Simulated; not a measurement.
# Tl2Au6Rb4, a composed functional: a self-consistent calculation at fixed positions

Program: an electronic-structure code (development build), plane waves with its own PAW datasets. The cell is strained, with displaced atoms. It was generated, and needn't be a real material.

## Input

Lengths are in Å, energies in eV and positions fractional. Keys for the starting density, mixing and convergence are left out.

```yaml
crystal:
  lattice:
    - [5.682547, 0.009897, -0.00896]
    - [0.011789, 6.752487, -0.012637]
    - [-0.014319, -0.016954, 8.998398]
  atoms:
    - { symbol: Tl, position: [0.266937, 0.526146, 0.568467] }
    - { symbol: Tl, position: [0.706215, 0.518245, 0.41956] }
    - { symbol: Au, position: [0.26769, 0.195026, 0.762858] }
    - { symbol: Au, position: [0.246672, 0.754233, 0.804493] }
    - { symbol: Au, position: [0.732416, 0.810773, 0.213691] }
    - { symbol: Au, position: [0.650927, 0.220002, 0.205904] }
    - { symbol: Au, position: [0.961876, 0.000937, 0.024533] }
    - { symbol: Au, position: [0.446203, 0.936698, 0.047618] }
    - { symbol: Rb, position: [0.275379, 0.991702, 0.370224] }
    - { symbol: Rb, position: [0.774749, 0.022432, 0.63022] }
    - { symbol: Rb, position: [0.265869, 0.464316, 0.148] }
    - { symbol: Rb, position: [0.743976, 0.474542, 0.85947] }
kpoints:
  mp_grid: { grid: [3, 3, 2], shift: [0.0, 0.5, 0.0] }
magnetization:
  spin_polarized: false
scf:
  occupations: { method: cold, width: 0.0509 }
  lower_state_search: "off"
hamiltonian:
  pseudopotentials: { kind: paw }
  xc: { exchange: { b88: 0.64, rpbe: 0.36 }, correlation: pbe }
basis:
  ecutwfc: 420
```

## Result

- Free energy: -115150.8166 eV per cell, -9595.9014 eV per atom (its zero depends on the PAW datasets)
- Energy extrapolated to zero smearing: -115150.8166 eV per cell
- Valence electrons: 176
- k-points at the start of the run: 10
- Spin: not polarised

Electrons near each atom are the smooth valence density's integral over a sphere (radii in Å: Tl 1.40, Au 1.40, Rb 1.40). The spheres may overlap, only waves up to 11 Å⁻¹ are summed, and the values aren't ionic charges.

| Atom | Electrons |
|---|---|
| Tl 1 | 11.40 |
| Tl 2 | 11.39 |
| Au 3 | 17.78 |
| Au 4 | 17.85 |
| Au 5 | 18.14 |
| Au 6 | 17.95 |
| Au 7 | 17.87 |
| Au 8 | 18.05 |
| Rb 9 | 7.53 |
| Rb 10 | 7.48 |
| Rb 11 | 7.53 |
| Rb 12 | 7.48 |

Long-wave Fourier components of the smooth valence density, as its integral over the cell times exp(-iG·r), in electrons:

| h k l | d, Å | Re | Im |
|---|---|---|---|
| 0 0 1 | 8.998 | 28.8 | -9.02 |
| 0 1 0 | 6.752 | 26.6 | 6.26 |
| 1 0 0 | 5.683 | -17.5 | -5.05 |
| 0 1 -1 | 5.411 | 32.8 | 14.4 |
| 0 1 1 | 5.391 | 35.9 | -3.59 |
| 1 0 -1 | 4.811 | -45.6 | -13.7 |
| 1 0 1 | 4.798 | 47.2 | 13.7 |
| 0 0 2 | 4.499 | -18.7 | -14.8 |
| 1 1 0 | 4.355 | 5.28 | 4.38 |
| 1 -1 0 | 4.340 | 0.71 | -1.57 |
| 1 1 -1 | 3.928 | -4.52 | -10.3 |
| 1 1 1 | 3.913 | 10.7 | 5.12 |
| 1 -1 -1 | 3.909 | -6.68 | 3.35 |
| 1 -1 1 | 3.909 | -4.19 | 0.95 |

This state isn't known to be the ground state.
